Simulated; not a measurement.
# GdNiSi3, r2SCAN +U with spin-orbit coupling: a self-consistent calculation at fixed positions

Program: an electronic-structure code (development build), plane waves with its own PAW datasets. The cell is a known structure type with other elements put in, then strained and with its atoms displaced. It was generated, and needn't be a real material.

## Input

Lengths are in Å, energies in eV and positions fractional. Keys for the starting density, mixing and convergence are left out.

```yaml
crystal:
  lattice:
    - [0.014328, 3.828719, 0.005492]
    - [3.868002, 0.014328, 0.008936]
    - [1.92974, 1.914502, -4.874275]
  atoms:
    - { symbol: Gd, position: [0.046909, 0.099472, 0.748618] }
    - { symbol: Ni, position: [0.43466, 0.463833, 0.00332] }
    - { symbol: Si, position: [0.884087, 0.292954, 0.239819] }
    - { symbol: Si, position: [0.418558, 0.915666, 0.249578] }
    - { symbol: Si, position: [0.77969, 0.71175, 0.523105] }
kpoints:
  mp_grid: { grid: [5, 5, 4], shift: [0.0, 0.0, 0.5] }
magnetization:
  noncollinear: true
  spin_orbit: true
scf:
  occupations: { method: fermi_dirac }
hamiltonian:
  pseudopotentials: { kind: paw_fr }
  xc: r2scan
  hubbard:
    projectors: all-electron-ortho-atomic
    sites: [{ species: Gd, l: f, u: 2.24, j: 0.77 }]
basis:
  ecutwfc: 500
```

## Result

- Free energy: -17082.0592 eV per cell, -3416.4118 eV per atom (its zero depends on the PAW datasets)
- Energy extrapolated to zero smearing: -17082.0146 eV per cell
- Valence electrons: 48
- k-points at the start of the run: 50
- Spin: spinor wavefunctions, with every site's spin moment under 0.01 μB

Electrons near each atom are the smooth valence density's integral over a sphere (radii in Å: Gd 1.40, Ni 1.38, Si 1.40). The spheres may overlap, only waves up to 11 Å⁻¹ are summed, and the values aren't ionic charges.

| Atom | Electrons |
|---|---|
| Gd 1 | 16.09 |
| Ni 2 | 18.47 |
| Si 3 | 4.26 |
| Si 4 | 4.15 |
| Si 5 | 4.03 |

Eigenvalues of the Hubbard occupation matrices (spin and orbital together):

- Gd 1 4f: 0.01 0.01 0.01 0.01 0.01 0.01 0.79 0.79 0.97 0.97 0.98 0.98 0.99 0.99

Long-wave Fourier components of the smooth valence density, as its integral over the cell times exp(-iG·r), in electrons:

| h k l | d, Å | Re | Im |
|---|---|---|---|
| 0 0 1 | 4.881 | 13.7 | 9.34 |
| 0 1 0 | 3.602 | -3.95 | -9.60 |
| 0 1 1 | 3.590 | -8.13 | 4.04 |
| 1 0 0 | 3.568 | -1.84 | -7.44 |
| 1 0 1 | 3.561 | -10.5 | 4.64 |
| 1 1 1 | 2.731 | 17.6 | 13.4 |
| 1 -1 0 | 2.711 | 21.1 | 5.68 |
| 0 1 -1 | 2.496 | -16.7 | -10.4 |
| 0 1 2 | 2.485 | -19.6 | 3.54 |
| 1 0 -1 | 2.483 | -13.9 | -14.2 |
| 1 0 2 | 2.476 | -19.5 | -1.70 |
| 0 0 2 | 2.441 | 3.13 | -0.89 |
| 1 1 0 | 2.389 | 14.2 | -0.19 |
| 1 1 2 | 2.378 | 4.30 | 14.0 |

A later search on this cell and these settings reached a state 1276 meV per atom lower, so the state above isn't the ground state.
